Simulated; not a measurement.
# Cs2PdHg4, r2SCAN: a self-consistent calculation at fixed positions

Program: an electronic-structure code (development build), plane waves with its own PAW datasets. The cell is a known structure type with other elements put in, then strained and with its atoms displaced. It was generated, and needn't be a real material.

## Input

Lengths are in Å, energies in eV and positions fractional. Keys for the starting density, mixing and convergence are left out.

```yaml
crystal:
  lattice:
    - [7.412934, -0.053453, -0.08463]
    - [-0.053453, 7.495992, 0.089184]
    - [-0.053399, 0.056273, 4.551859]
  atoms:
    - { symbol: Cs, position: [0.981633, 0.504593, 0.477981] }
    - { symbol: Cs, position: [0.55811, 0.967471, 0.494406] }
    - { symbol: Pd, position: [0.029911, 0.991179, 0.01015] }
    - { symbol: Hg, position: [0.213666, 0.226179, 0.006349] }
    - { symbol: Hg, position: [0.757619, 0.21926, 0.080312] }
    - { symbol: Hg, position: [0.753504, 0.766778, 0.055201] }
    - { symbol: Hg, position: [0.196153, 0.743125, 0.018557] }
kpoints:
  mp_grid: { grid: [3, 3, 4], shift: [0.5, 0.0, 0.0] }
magnetization:
  spin_polarized: false
scf:
  occupations: { method: fermi_dirac, width: 0.0595 }
  lower_state_search: "off"
hamiltonian:
  pseudopotentials: { kind: paw }
  xc: r2scan
basis:
  ecutwfc: 500
```

## Result

- Free energy: -73665.7313 eV per cell, -10523.6759 eV per atom (its zero depends on the PAW datasets)
- Energy extrapolated to zero smearing: -73665.7222 eV per cell
- Valence electrons: 116
- k-points at the start of the run: 19
- Spin: not polarised

Electrons near each atom are the smooth valence density's integral over a sphere (radii in Å: Cs 1.40, Pd 1.40, Hg 1.40). The spheres may overlap, only waves up to 11 Å⁻¹ are summed, and the values aren't ionic charges.

| Atom | Electrons |
|---|---|
| Cs 1 | 6.73 |
| Cs 2 | 6.74 |
| Pd 3 | 17.92 |
| Hg 4 | 18.83 |
| Hg 5 | 18.63 |
| Hg 6 | 18.69 |
| Hg 7 | 18.83 |

Long-wave Fourier components of the smooth valence density, as its integral over the cell times exp(-iG·r), in electrons:

| h k l | d, Å | Re | Im |
|---|---|---|---|
| 0 1 0 | 7.494 | 23.9 | 3.03 |
| 1 0 0 | 7.411 | 28.3 | 1.75 |
| 1 -1 0 | 5.306 | 5.43 | 0.49 |
| 1 1 0 | 5.233 | 3.74 | 3.06 |
| 0 0 1 | 4.550 | 65.6 | -17.7 |
| 0 1 1 | 3.931 | 18.5 | -1.39 |
| 1 0 -1 | 3.918 | 12.4 | -3.62 |
| 0 1 -1 | 3.848 | 19.9 | 3.28 |
| 1 0 1 | 3.838 | 32.3 | -8.45 |
| 0 2 0 | 3.747 | -34.6 | -5.07 |
| 2 0 0 | 3.705 | -33.5 | -20.3 |
| 1 -1 -1 | 3.513 | 20.3 | -6.23 |
| 1 1 1 | 3.435 | 21.0 | -1.65 |
| 1 1 -1 | 3.433 | 17.4 | 4.62 |

This state isn't known to be the ground state.
